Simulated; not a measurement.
# Rh4P2, B3LYP5: a self-consistent calculation at fixed positions

Program: an electronic-structure code (development build), plane waves with its own PAW datasets. The cell is strained, with displaced atoms. It was generated, and needn't be a real material.

## Input

Lengths are in Å, energies in eV and positions fractional. Keys for the starting density, mixing and convergence are left out.

```yaml
crystal:
  lattice:
    - [-2.777583, 5.582426, 2.851055]
    - [2.800142, 0.040487, 2.79264]
    - [2.810615, 2.792722, 0.030014]
  atoms:
    - { symbol: Rh, position: [0.128436, 0.388384, 0.241298] }
    - { symbol: Rh, position: [0.630068, 0.871896, 0.255715] }
    - { symbol: Rh, position: [0.384346, 0.109764, 0.738232] }
    - { symbol: Rh, position: [0.882505, 0.618047, 0.757124] }
    - { symbol: P, position: [0.987645, 0.991888, 0.992698] }
    - { symbol: P, position: [0.501693, 0.486283, 0.008865] }
kpoints:
  mp_grid: { grid: [2, 3, 3], shift: [0, 0, 0] }
magnetization:
  spin_polarized: false
scf:
  occupations: { method: fermi_dirac }
hamiltonian:
  pseudopotentials: { kind: paw }
  xc: b3lyp5
basis:
  ecutwfc: 420
```

## Result

The hybrid ran on the mesh above. Its free energy and density were then corrected to a 3×5×6 mesh, by adding the change that a BLYP run showed between the two meshes.

- Free energy: -27159.7564 eV per cell, -4526.6261 eV per atom (its zero depends on the PAW datasets)
- Valence electrons: 78
- k-points at the start of the run: 10
- Spin: not polarised

Electrons near each atom are the smooth valence density's integral over a sphere (radii in Å: Rh 1.40, P 1.39). The spheres may overlap, only waves up to 11 Å⁻¹ are summed, and the values aren't ionic charges.

| Atom | Electrons |
|---|---|
| Rh 1 | 16.53 |
| Rh 2 | 16.62 |
| Rh 3 | 16.55 |
| Rh 4 | 16.61 |
| P 5 | 5.32 |
| P 6 | 5.29 |

Long-wave Fourier components of the smooth valence density, as the integral over the cell of the density times exp(-iG·r), in electrons:

| h k l | d, Å | Re | Im |
|---|---|---|---|
| 1 0 0 | 6.474 | -0.01 | 0.58 |
| 0 1 1 | 3.388 | -1.44 | 1.57 |
| 1 0 1 | 3.345 | 1.74 | 0.42 |
| 0 1 0 | 3.345 | -0.42 | 1.26 |
| 1 1 1 | 3.255 | 5.90 | 0.44 |
| 2 0 0 | 3.237 | 5.19 | 0.16 |
| 0 0 1 | 3.208 | 3.82 | -0.04 |
| 1 -1 0 | 3.192 | 0.98 | 0.01 |
| 1 -1 -1 | 2.800 | -37.2 | 2.75 |
| 1 1 0 | 2.792 | -37.3 | 1.19 |
| 2 0 1 | 2.781 | -37.1 | 2.93 |
| 2 1 1 | 2.587 | -1.09 | -0.61 |
| 1 0 -1 | 2.559 | 1.43 | 0.27 |
| 2 -1 0 | 2.543 | -0.23 | 1.47 |

This state isn't known to be the ground state.
